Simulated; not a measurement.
# V4Gd2, PBE: a self-consistent calculation at fixed positions

Program: an electronic-structure code (development build), plane waves with its own PAW datasets. The cell is a known structure type with other elements put in, then strained and with its atoms displaced. It was generated, and needn't be a real material.

## Input

Lengths are in Å, energies in eV and positions fractional. Keys for the starting density, mixing and convergence are left out.

```yaml
crystal:
  lattice:
    - [0.04392, 4.046899, 4.044514]
    - [4.091077, 0.013797, 4.074638]
    - [4.042702, 4.028647, 0.062172]
  atoms:
    - { symbol: V, position: [0.618839, 0.6269, 0.624002], spin: 1.0 }
    - { symbol: V, position: [0.125471, 0.625567, 0.630602], spin: 1.0 }
    - { symbol: V, position: [0.628298, 0.620377, 0.119763], spin: 1.0 }
    - { symbol: V, position: [0.636356, 0.122261, 0.622693], spin: -1.0 }
    - { symbol: Gd, position: [0.003706, 0.003719, 0.992206], spin: 3.76 }
    - { symbol: Gd, position: [0.249583, 0.248833, 0.249609], spin: 3.76 }
kpoints:
  mp_grid: { grid: [4, 4, 4], shift: [0.5, 0.5, 0.5] }
magnetization:
  spin_polarized: true
scf:
  occupations: { method: cold, width: 0.0377 }
  lower_state_search: "off"
hamiltonian:
  pseudopotentials: { kind: paw }
  xc: pbe
basis:
  ecutwfc: 420
```

## Result

- Free energy: -30311.3384 eV per cell, -5051.8897 eV per atom (its zero depends on the PAW datasets)
- Valence electrons: 88
- Spin: collinear
- Total spin moment of the cell: about 17.9 μB

Electrons near each atom are the smooth valence density's integral over a sphere (radii in Å: V 1.40, Gd 1.40). The spheres may overlap, only waves up to 11 Å⁻¹ are summed, and the values aren't ionic charges. The spin moments are the program's own, from other spheres that don't overlap.

| Atom | Electrons | Spin moment, μB |
|---|---|---|
| V 1 | 11.94 | 1.53 |
| V 2 | 11.96 | 1.27 |
| V 3 | 11.96 | 1.28 |
| V 4 | 11.97 | -1.94 |
| Gd 5 | 15.73 | 7.21 |
| Gd 6 | 15.74 | 7.21 |

Long-wave Fourier components of the smooth valence density, as its integral over the cell times exp(-iG·r), in electrons:

| h k l | d, Å | Re | Im |
|---|---|---|---|
| 1 1 1 | 4.705 | -1.87 | -0.54 |
| 0 1 0 | 4.683 | -0.99 | 0.82 |
| 1 0 0 | 4.637 | -0.70 | 1.18 |
| 0 0 1 | 4.609 | -0.77 | 2.19 |
| 0 1 1 | 4.044 | -1.40 | 0.22 |
| 1 0 1 | 4.031 | 0.14 | 0.26 |
| 1 1 0 | 4.028 | 0.96 | -0.71 |
| 1 2 1 | 2.887 | 20.1 | 0.19 |
| 2 1 1 | 2.861 | 19.9 | -1.01 |
| 1 -1 0 | 2.857 | 19.9 | 0.66 |
| 1 1 2 | 2.853 | 19.9 | -1.07 |
| 0 1 -1 | 2.838 | 19.8 | -0.54 |
| 1 0 -1 | 2.822 | 19.7 | -0.96 |
| 1 2 2 | 2.453 | 19.6 | -17.2 |

A later search on this cell and these settings reached a state 7.2 meV per atom lower, so the state above isn't the ground state.
